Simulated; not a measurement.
# MnInNi2, PBE with spin-orbit coupling: a self-consistent calculation at fixed positions

Program: an electronic-structure code (development build), plane waves with its own PAW datasets. The cell is a known structure type with other elements put in, at an estimated volume, with no exact symmetry. It was generated, and needn't be a real material.

## Input

Lengths are in Å, energies in eV and positions fractional. Keys for the starting density, mixing and convergence are left out.

```yaml
crystal:
  lattice:
    - [-0.00254, 3.119842, 2.846741]
    - [2.823617, -0.025718, 2.869919]
    - [2.822121, 3.141525, -0.024222]
  atoms:
    - { symbol: Mn, position: [0.506608, 0.508285, 0.512586], spin: 3.63, spin_axis: [0.42309, 0.8549, 0.30023] }
    - { symbol: In, position: [0.000584, 0.998404, 0.032779] }
    - { symbol: Ni, position: [0.243053, 0.288216, 0.246368], spin: 1.62, spin_axis: [-0.5613, 0.81762, 0.12825] }
    - { symbol: Ni, position: [0.757921, 0.721689, 0.753151], spin: 1.62, spin_axis: [-0.9844, -0.03729, -0.17198] }
kpoints:
  mp_grid: { grid: [5, 5, 5], shift: [0.5, 0.0, 0.5] }
magnetization:
  noncollinear: true
  spin_orbit: true
scf:
  occupations: { method: cold, width: 0.0958 }
hamiltonian:
  pseudopotentials: { kind: paw_fr }
  xc: pbe
basis:
  ecutwfc: 420
```

## Result

The moments were held by a constraint that the input above leaves out: spin_locking {"lock_directions": true}.

- Free energy: -21178.6447 eV per cell, -5294.6612 eV per atom (its zero depends on the PAW datasets)
- Energy extrapolated to zero smearing: -21178.6441 eV per cell
- Valence electrons: 64
- k-points at the start of the run: 125
- Spin: spinor wavefunctions
- Total spin moment of the cell: about (1.4, 3.1, 1.1) μB

Electrons near each atom are the smooth valence density's integral over a sphere (radii in Å: Mn 1.40, In 1.40, Ni 1.38). The spheres may overlap, only waves up to 11 Å⁻¹ are summed, and the values aren't ionic charges. The spin moments are the program's own, under a smooth weight round each atom that overlaps its neighbours', so an atom can show some of a neighbour's spin and they needn't add up to the total.

| Atom | Electrons | Spin moment (x, y, z), μB |
|---|---|---|
| Mn 1 | 14.60 | 1.34, 2.71, 0.95 |
| In 2 | 12.01 | 0.00, -0.01, 0.00 |
| Ni 3 | 17.97 | -0.08, 0.17, 0.03 |
| Ni 4 | 17.97 | 0.02, 0.04, 0.01 |

Long-wave Fourier components of the smooth valence density, as its integral over the cell times exp(-iG·r), in electrons:

| h k l | d, Å | Re | Im |
|---|---|---|---|
| 0 1 0 | 3.409 | -8.77 | 0.85 |
| 0 0 1 | 3.406 | -2.29 | -0.84 |
| 1 0 0 | 3.375 | -1.41 | 0.43 |
| 1 1 1 | 3.372 | 1.29 | 0.13 |
| 1 0 1 | 3.143 | -9.52 | -2.91 |
| 1 1 0 | 2.870 | -9.00 | 0.00 |
| 0 1 1 | 2.824 | -9.06 | -1.95 |
| 0 1 -1 | 2.136 | 34.5 | 0.61 |
| 2 1 1 | 2.103 | 34.3 | -3.46 |
| 1 -1 0 | 2.102 | 34.0 | 0.61 |
| 1 1 2 | 2.099 | 33.8 | -4.61 |
| 1 0 -1 | 2.013 | 33.2 | 1.14 |
| 1 2 1 | 2.013 | 31.7 | -3.83 |
| 1 -1 1 | 1.868 | 2.57 | -0.28 |
